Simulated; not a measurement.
# Ba3ZnNb2O9, a composed functional: a self-consistent calculation at fixed positions

Program: an electronic-structure code (development build), plane waves with its own PAW datasets. The cell is a known structure type with other elements put in, then strained and with its atoms displaced. It was generated, and needn't be a real material.

## Input

Lengths are in Å, energies in eV and positions fractional. Keys for the starting density, mixing and convergence are left out.

```yaml
crystal:
  lattice:
    - [5.785363, 0.010923, -0.00742]
    - [-2.883217, 4.983253, -0.003158]
    - [-0.009117, -0.009744, 7.009151]
  atoms:
    - { symbol: Ba, position: [0.311603, 0.653361, 0.659309] }
    - { symbol: Ba, position: [0.66168, 0.325118, 0.331839] }
    - { symbol: Ba, position: [0.001912, 0.005779, 0.996581] }
    - { symbol: Zn, position: [0.997448, 0.000852, 0.494364] }
    - { symbol: Nb, position: [0.327537, 0.669225, 0.180618] }
    - { symbol: Nb, position: [0.659782, 0.334853, 0.822068] }
    - { symbol: O, position: [0.506695, 0.011656, 0.004221] }
    - { symbol: O, position: [0.997056, 0.508508, 0.002742] }
    - { symbol: O, position: [0.510126, 0.513553, 0.999463] }
    - { symbol: O, position: [0.172474, 0.328447, 0.324533] }
    - { symbol: O, position: [0.664231, 0.825568, 0.329753] }
    - { symbol: O, position: [0.188094, 0.835512, 0.327794] }
    - { symbol: O, position: [0.333278, 0.167067, 0.682156] }
    - { symbol: O, position: [0.830806, 0.668858, 0.670692] }
    - { symbol: O, position: [0.824379, 0.162919, 0.683478] }
kpoints:
  mp_grid: { grid: [4, 4, 3], shift: [0.5, 0.0, 0.5] }
magnetization:
  spin_polarized: false
scf:
  occupations: { method: fermi_dirac, width: 0.1489 }
  lower_state_search: "off"
hamiltonian:
  pseudopotentials: { kind: paw }
  xc:
    exchange: { pbe: { weight: 1.0, kappa: 1.287, mu: 0.2609 } }
    correlation: pbe
basis:
  ecutwfc: 420
```

## Result

- Free energy: -35680.4265 eV per cell, -2378.6951 eV per atom (its zero depends on the PAW datasets)
- Energy extrapolated to zero smearing: -35680.4264 eV per cell
- Valence electrons: 122
- k-points at the start of the run: 24
- Spin: not polarised

Electrons near each atom are the smooth valence density's integral over a sphere (radii in Å: Ba 1.40, Zn 1.40, Nb 1.40, O 0.95). The spheres may overlap, only waves up to 11 Å⁻¹ are summed, and the values aren't ionic charges.

| Atom | Electrons |
|---|---|
| Ba 1 | 7.43 |
| Ba 2 | 7.44 |
| Ba 3 | 7.44 |
| Zn 4 | 11.64 |
| Nb 5 | 12.05 |
| Nb 6 | 12.05 |
| O 7 | 5.75 |
| O 8 | 5.75 |
| O 9 | 5.75 |
| O 10 | 5.74 |
| O 11 | 5.73 |
| O 12 | 5.80 |
| O 13 | 5.76 |
| O 14 | 5.73 |
| O 15 | 5.74 |

Long-wave Fourier components of the smooth valence density, as its integral over the cell times exp(-iG·r), in electrons:

| h k l | d, Å | Re | Im |
|---|---|---|---|
| 0 0 1 | 7.009 | 0.08 | -0.44 |
| 1 0 0 | 5.013 | -0.21 | -0.33 |
| 1 -1 0 | 4.997 | 0.07 | -0.59 |
| 0 1 0 | 4.989 | 0.53 | -0.15 |
| 1 0 -1 | 4.085 | 1.44 | 0.30 |
| 1 0 1 | 4.071 | -26.5 | 1.32 |
| 1 -1 -1 | 4.070 | -26.4 | -1.68 |
| 0 1 -1 | 4.070 | -26.3 | -0.14 |
| 1 -1 1 | 4.067 | 1.17 | -0.20 |
| 0 1 1 | 4.059 | 1.28 | -1.18 |
| 0 0 2 | 3.505 | -3.23 | 1.05 |
| 2 -1 0 | 2.893 | 17.4 | 2.46 |
| 1 1 0 | 2.888 | 17.1 | 0.70 |
| 1 -2 0 | 2.879 | 17.2 | 0.88 |

This state isn't known to be the ground state.
